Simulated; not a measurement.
# Mn4C4O12, PBE: a self-consistent calculation at fixed positions

Program: an electronic-structure code (development build), plane waves with its own PAW datasets. The cell matches entry 2101387 of the Crystallography Open Database, at 0.970 times its volume per atom.

## Input

Lengths are in Å, energies in eV and positions fractional. Keys for the starting density, mixing and convergence are left out.

```yaml
crystal:
  lattice:
    - [4.72435776, 2.72761632, 10.32172695]
    - [-2.36217888, 1.36380816, 5.16086348]
    - [0.0, -2.72760642, 5.16086348]
  atoms:
    - { symbol: Mn, position: [0.0, 0.0, 0.0] }
    - { symbol: Mn, position: [0.5, 0.0, 0.0] }
    - { symbol: Mn, position: [0.25, 0.5, 0.5] }
    - { symbol: Mn, position: [0.75, 0.5, 0.5] }
    - { symbol: C, position: [0.125, 0.25, 0.25] }
    - { symbol: C, position: [0.625, 0.25, 0.25] }
    - { symbol: C, position: [0.375, 0.75, 0.75] }
    - { symbol: C, position: [0.875, 0.75, 0.75] }
    - { symbol: O, position: [0.25975, 0.9805, 0.25] }
    - { symbol: O, position: [0.75975, 0.9805, 0.25] }
    - { symbol: O, position: [0.125, 0.5195, 0.9805] }
    - { symbol: O, position: [0.625, 0.5195, 0.9805] }
    - { symbol: O, position: [0.49025, 0.25, 0.5195] }
    - { symbol: O, position: [0.99025, 0.25, 0.5195] }
    - { symbol: O, position: [0.24025, 0.0195, 0.75] }
    - { symbol: O, position: [0.74025, 0.0195, 0.75] }
    - { symbol: O, position: [0.375, 0.4805, 0.0195] }
    - { symbol: O, position: [0.875, 0.4805, 0.0195] }
    - { symbol: O, position: [0.00975, 0.75, 0.4805] }
    - { symbol: O, position: [0.50975, 0.75, 0.4805] }
kpoints:
  mp_grid: { grid: [3, 5, 5], shift: [0.0, 0.0, 0.0] }
magnetization:
  spin_polarized: true
scf:
  occupations: { method: cold, width: 0.0149 }
hamiltonian:
  pseudopotentials: { kind: paw }
  xc: pbe
basis:
  ecutwfc: 420
```

## Result

- Free energy: -23406.8161 eV per cell, -1170.3408 eV per atom (its zero depends on the PAW datasets)
- Energy extrapolated to zero smearing: -23406.8161 eV per cell
- Valence electrons: 148
- k-points at the start of the run: 38 (the crystal's symmetry wasn't imposed)
- Spin: collinear
- Total spin moment of the cell: about 0.0 μB

Electrons near each atom are the smooth valence density's integral over a sphere (radii in Å: Mn 1.40, C 1.06, O 0.95). The spheres may overlap, only waves up to 11 Å⁻¹ are summed, and the values aren't ionic charges. The spin moments are the program's own, from other spheres that don't overlap.

| Atom | Electrons | Spin moment, μB |
|---|---|---|
| Mn 1 | 14.14 | 4.14 |
| Mn 2 | 14.14 | 4.14 |
| Mn 3 | 14.14 | -4.14 |
| Mn 4 | 14.14 | -4.14 |
| C 5 | 6.13 | 0.00 |
| C 6 | 6.13 | 0.00 |
| C 7 | 6.13 | 0.00 |
| C 8 | 6.13 | 0.00 |
| O 9 | 6.01 | 0.00 |
| O 10 | 6.01 | 0.00 |
| O 11 | 6.01 | 0.00 |
| O 12 | 6.01 | 0.00 |
| O 13 | 6.01 | 0.00 |
| O 14 | 6.01 | 0.00 |
| O 15 | 6.01 | 0.00 |
| O 16 | 6.01 | 0.00 |
| O 17 | 6.01 | 0.00 |
| O 18 | 6.01 | 0.00 |
| O 19 | 6.01 | 0.00 |
| O 20 | 6.01 | 0.00 |

Long-wave Fourier components of the smooth valence density, as its integral over the cell times exp(-iG·r), in electrons:

| h k l | d, Å | Re | Im |
|---|---|---|---|
| 2 1 0 | 3.617 | 20.9 | 0.00 |
| 0 1 1 | 3.617 | 20.9 | 0.00 |
| 2 0 1 | 3.617 | 20.9 | 0.00 |
| 2 2 1 | 2.812 | 60.1 | 0.00 |
| 4 1 1 | 2.812 | 60.1 | 0.00 |
| 2 1 2 | 2.812 | 60.1 | 0.00 |
| 4 2 2 | 2.580 | -17.4 | 0.00 |
| 2 0 -1 | 2.362 | 23.1 | 0.00 |
| 0 1 -1 | 2.362 | 23.1 | 0.00 |
| 2 -1 0 | 2.362 | 23.1 | 0.00 |
| 2 2 0 | 2.148 | -29.7 | 0.00 |
| 4 1 0 | 2.148 | 29.7 | 0.00 |
| 0 2 1 | 2.148 | 29.7 | 0.00 |
| 4 0 1 | 2.148 | -29.7 | 0.00 |

This state isn't known to be the ground state.
